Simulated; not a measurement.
# Sn2Ce4Ge4, PBE: a self-consistent calculation at fixed positions

Program: an electronic-structure code (development build), plane waves with its own PAW datasets. The cell is a known structure type with other elements put in, then strained and with its atoms displaced. It was generated, and needn't be a real material.

## Input

Lengths are in Å, energies in eV and positions fractional. Keys for the starting density, mixing and convergence are left out.

```yaml
crystal:
  lattice:
    - [7.498212, 0.015741, -0.016831]
    - [0.015741, 7.462063, 0.002343]
    - [-0.00975, 0.001357, 4.31999]
  atoms:
    - { symbol: Sn, position: [0.008809, 0.992806, 0.981878] }
    - { symbol: Sn, position: [0.473517, 0.530679, 0.994059] }
    - { symbol: Ce, position: [0.150118, 0.724966, 0.535043] }
    - { symbol: Ce, position: [0.309449, 0.180116, 0.551641] }
    - { symbol: Ce, position: [0.837767, 0.342239, 0.493842] }
    - { symbol: Ce, position: [0.728838, 0.807878, 0.530467] }
    - { symbol: Ge, position: [0.370501, 0.850816, 0.045085] }
    - { symbol: Ge, position: [0.083639, 0.352871, 0.001993] }
    - { symbol: Ge, position: [0.601842, 0.088989, 0.00588] }
    - { symbol: Ge, position: [0.901598, 0.643348, 0.037653] }
kpoints:
  mp_grid: { grid: [3, 3, 4], shift: [0.5, 0.0, 0.0] }
magnetization:
  spin_polarized: false
scf:
  occupations: { method: fermi_dirac }
  lower_state_search: "off"
hamiltonian:
  pseudopotentials: { kind: paw }
  xc: pbe
basis:
  ecutwfc: 420
```

## Result

- Free energy: -55535.2664 eV per cell, -5553.5266 eV per atom (its zero depends on the PAW datasets)
- Energy extrapolated to zero smearing: -55534.8776 eV per cell
- Valence electrons: 132
- k-points at the start of the run: 19
- Spin: not polarised

Electrons near each atom are the smooth valence density's integral over a sphere (radii in Å: Sn 1.40, Ce 1.40, Ge 1.40). The spheres may overlap, only waves up to 11 Å⁻¹ are summed, and the values aren't ionic charges.

| Atom | Electrons |
|---|---|
| Sn 1 | 12.41 |
| Sn 2 | 12.27 |
| Ce 3 | 9.48 |
| Ce 4 | 9.35 |
| Ce 5 | 9.36 |
| Ce 6 | 9.45 |
| Ge 7 | 13.18 |
| Ge 8 | 13.17 |
| Ge 9 | 12.93 |
| Ge 10 | 13.28 |

Long-wave Fourier components of the smooth valence density, as its integral over the cell times exp(-iG·r), in electrons:

| h k l | d, Å | Re | Im |
|---|---|---|---|
| 1 0 0 | 7.498 | 8.89 | -2.44 |
| 0 1 0 | 7.462 | 3.81 | 8.26 |
| 1 1 0 | 5.300 | -9.57 | -2.65 |
| 1 -1 0 | 5.278 | -7.06 | -0.97 |
| 0 0 1 | 4.320 | 37.6 | 0.17 |
| 1 0 -1 | 3.751 | -3.35 | -4.23 |
| 2 0 0 | 3.749 | 14.9 | 5.60 |
| 0 1 1 | 3.740 | 5.15 | 4.75 |
| 0 1 -1 | 3.738 | -1.10 | 1.79 |
| 1 0 1 | 3.736 | -0.14 | -2.71 |
| 0 2 0 | 3.731 | -2.59 | 0.90 |
| 2 1 0 | 3.356 | -19.6 | -10.1 |
| 1 1 -1 | 3.353 | 4.00 | -2.77 |
| 1 -1 -1 | 3.349 | -2.10 | 2.29 |

This state isn't known to be the ground state.
